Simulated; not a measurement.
# Si4Cu8Ba, PBE: a self-consistent calculation at fixed positions

Program: an electronic-structure code (development build), plane waves with its own PAW datasets. The cell is a known structure type with other elements put in, then strained and with its atoms displaced. It was generated, and needn't be a real material.

## Input

Lengths are in Å, energies in eV and positions fractional. Keys for the starting density, mixing and convergence are left out.

```yaml
crystal:
  lattice:
    - [-0.042732, -0.025135, 3.883111]
    - [4.802722, -4.934184, 1.918431]
    - [5.251113, 5.339843, -2.030738]
  atoms:
    - { symbol: Si, position: [0.429683, 0.838624, 0.703978] }
    - { symbol: Si, position: [0.241205, 0.31972, 0.837204] }
    - { symbol: Si, position: [0.51313, 0.153246, 0.336824] }
    - { symbol: Si, position: [0.756761, 0.646277, 0.175951] }
    - { symbol: Cu, position: [0.705543, 0.556939, 0.91749] }
    - { symbol: Cu, position: [0.237461, 0.129622, 0.548009] }
    - { symbol: Cu, position: [0.262724, 0.456764, 0.118688] }
    - { symbol: Cu, position: [0.780196, 0.893889, 0.448817] }
    - { symbol: Cu, position: [0.380403, 0.61795, 0.373926] }
    - { symbol: Cu, position: [0.969513, 0.602258, 0.634799] }
    - { symbol: Cu, position: [0.679148, 0.359196, 0.639454] }
    - { symbol: Cu, position: [0.065359, 0.400751, 0.409929] }
    - { symbol: Ba, position: [0.082293, 0.992774, 0.026278] }
kpoints:
  mp_grid: { grid: [5, 3, 3], shift: [0.5, 0.5, 0.5] }
magnetization:
  spin_polarized: false
scf:
  occupations: { method: fermi_dirac }
  lower_state_search: "off"
hamiltonian:
  pseudopotentials: { kind: paw }
  xc: pbe
basis:
  ecutwfc: 420
```

## Result

- Free energy: -61491.7800 eV per cell, -4730.1369 eV per atom (its zero depends on the PAW datasets)
- Energy extrapolated to zero smearing: -61491.6906 eV per cell
- Valence electrons: 178
- k-points at the start of the run: 23
- Spin: not polarised

Electrons near each atom are the smooth valence density's integral over a sphere (radii in Å: Si 1.40, Cu 1.40, Ba 1.40). The spheres may overlap, only waves up to 11 Å⁻¹ are summed, and the values aren't ionic charges.

| Atom | Electrons |
|---|---|
| Si 1 | 3.22 |
| Si 2 | 3.53 |
| Si 3 | 3.87 |
| Si 4 | 3.97 |
| Cu 5 | 19.02 |
| Cu 6 | 19.13 |
| Cu 7 | 19.13 |
| Cu 8 | 18.87 |
| Cu 9 | 18.91 |
| Cu 10 | 18.92 |
| Cu 11 | 18.91 |
| Cu 12 | 19.23 |
| Ba 13 | 7.47 |

Long-wave Fourier components of the smooth valence density, as its integral over the cell times exp(-iG·r), in electrons:

| h k l | d, Å | Re | Im |
|---|---|---|---|
| 0 0 1 | 7.462 | -48.3 | 0.06 |
| 0 1 0 | 6.890 | -53.1 | -1.88 |
| 0 1 -1 | 5.112 | -15.7 | 6.45 |
| 0 1 1 | 5.014 | -3.14 | 5.92 |
| 0 0 2 | 3.731 | 37.2 | -3.56 |
| 1 0 -1 | 3.647 | 16.1 | -2.88 |
| 1 1 -1 | 3.643 | -4.99 | -4.89 |
| 1 0 0 | 3.615 | 11.2 | -3.47 |
| 1 1 0 | 3.595 | -20.3 | -0.63 |
| 0 2 0 | 3.445 | 36.9 | -3.00 |
| 0 1 -2 | 3.308 | 33.0 | -4.44 |
| 0 1 2 | 3.255 | -10.3 | -0.46 |
| 0 2 -1 | 3.151 | 2.42 | 5.02 |
| 0 2 1 | 3.105 | 25.7 | -11.3 |

This state isn't known to be the ground state.
